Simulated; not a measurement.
# O2NaInLu2Si2Au2, r2SCAN: a self-consistent calculation at fixed positions

Program: an electronic-structure code (development build), plane waves with its own PAW datasets. The cell is a stack of two films. It was generated, and needn't be a real material.

## Input

Lengths are in Å, energies in eV and positions fractional. Keys for the starting density, mixing and convergence are left out.

```yaml
crystal:
  lattice:
    - [3.692104, 0.007739, -0.121054]
    - [1.839348, -3.257504, -0.070341]
    - [-0.456426, 0.042727, 14.255535]
  atoms:
    - { symbol: O, position: [0.78617, 0.689902, 0.04253] }
    - { symbol: O, position: [0.10522, 0.988299, 0.172983] }
    - { symbol: Na, position: [0.821113, 0.615412, 0.246151] }
    - { symbol: In, position: [0.485389, 0.272595, 0.108563] }
    - { symbol: Lu, position: [0.400175, 0.537166, 0.388924] }
    - { symbol: Lu, position: [0.399274, 0.516782, 0.718266] }
    - { symbol: Si, position: [0.690633, 0.881492, 0.578073] }
    - { symbol: Si, position: [0.666158, 0.859226, 0.842978] }
    - { symbol: Au, position: [0.982646, 0.16239, 0.532603] }
    - { symbol: Au, position: [0.013975, 0.221155, 0.886437] }
kpoints:
  mp_grid: { grid: [6, 6, 2], shift: [0.5, 0.5, 0.5] }
magnetization:
  spin_polarized: false
scf:
  occupations: { method: cold, width: 0.2157 }
  lower_state_search: "off"
hamiltonian:
  pseudopotentials: { kind: paw }
  xc: r2scan
basis:
  ecutwfc: 500
```

## Result

- Free energy: -65326.9773 eV per cell, -6532.6977 eV per atom (its zero depends on the PAW datasets)
- Energy extrapolated to zero smearing: -65326.9744 eV per cell
- Valence electrons: 130
- k-points at the start of the run: 36
- Spin: not polarised

Electrons near each atom are the smooth valence density's integral over a sphere (radii in Å: O 0.95, Na 1.40, In 1.40, Lu 1.40, Si 1.40, Au 1.40). The spheres may overlap, only waves up to 11 Å⁻¹ are summed, and the values aren't ionic charges.

| Atom | Electrons |
|---|---|
| O 1 | 5.56 |
| O 2 | 5.61 |
| Na 3 | 8.59 |
| In 4 | 11.36 |
| Lu 5 | 22.87 |
| Lu 6 | 23.00 |
| Si 7 | 4.61 |
| Si 8 | 4.34 |
| Au 9 | 18.56 |
| Au 10 | 18.29 |

Long-wave Fourier components of the smooth valence density, as its integral over the cell times exp(-iG·r), in electrons:

| h k l | d, Å | Re | Im |
|---|---|---|---|
| 0 0 1 | 14.233 | -10.5 | 5.55 |
| 0 0 2 | 7.116 | -2.54 | 4.84 |
| 0 0 3 | 4.744 | -8.14 | -15.4 |
| 0 0 4 | 3.558 | -10.1 | 8.77 |
| 0 1 0 | 3.261 | -27.8 | -13.5 |
| 1 0 0 | 3.215 | -5.50 | -11.1 |
| 1 1 0 | 3.203 | 31.4 | -3.56 |
| 0 1 -1 | 3.183 | 0.53 | -3.74 |
| 0 1 1 | 3.175 | 21.7 | -4.44 |
| 1 0 -1 | 3.173 | 0.96 | 6.84 |
| 1 1 -1 | 3.166 | -29.0 | -11.9 |
| 1 0 1 | 3.101 | 14.7 | 13.0 |
| 1 1 1 | 3.086 | -19.0 | 6.03 |
| 1 0 -2 | 2.991 | 10.1 | 5.87 |

This state isn't known to be the ground state.
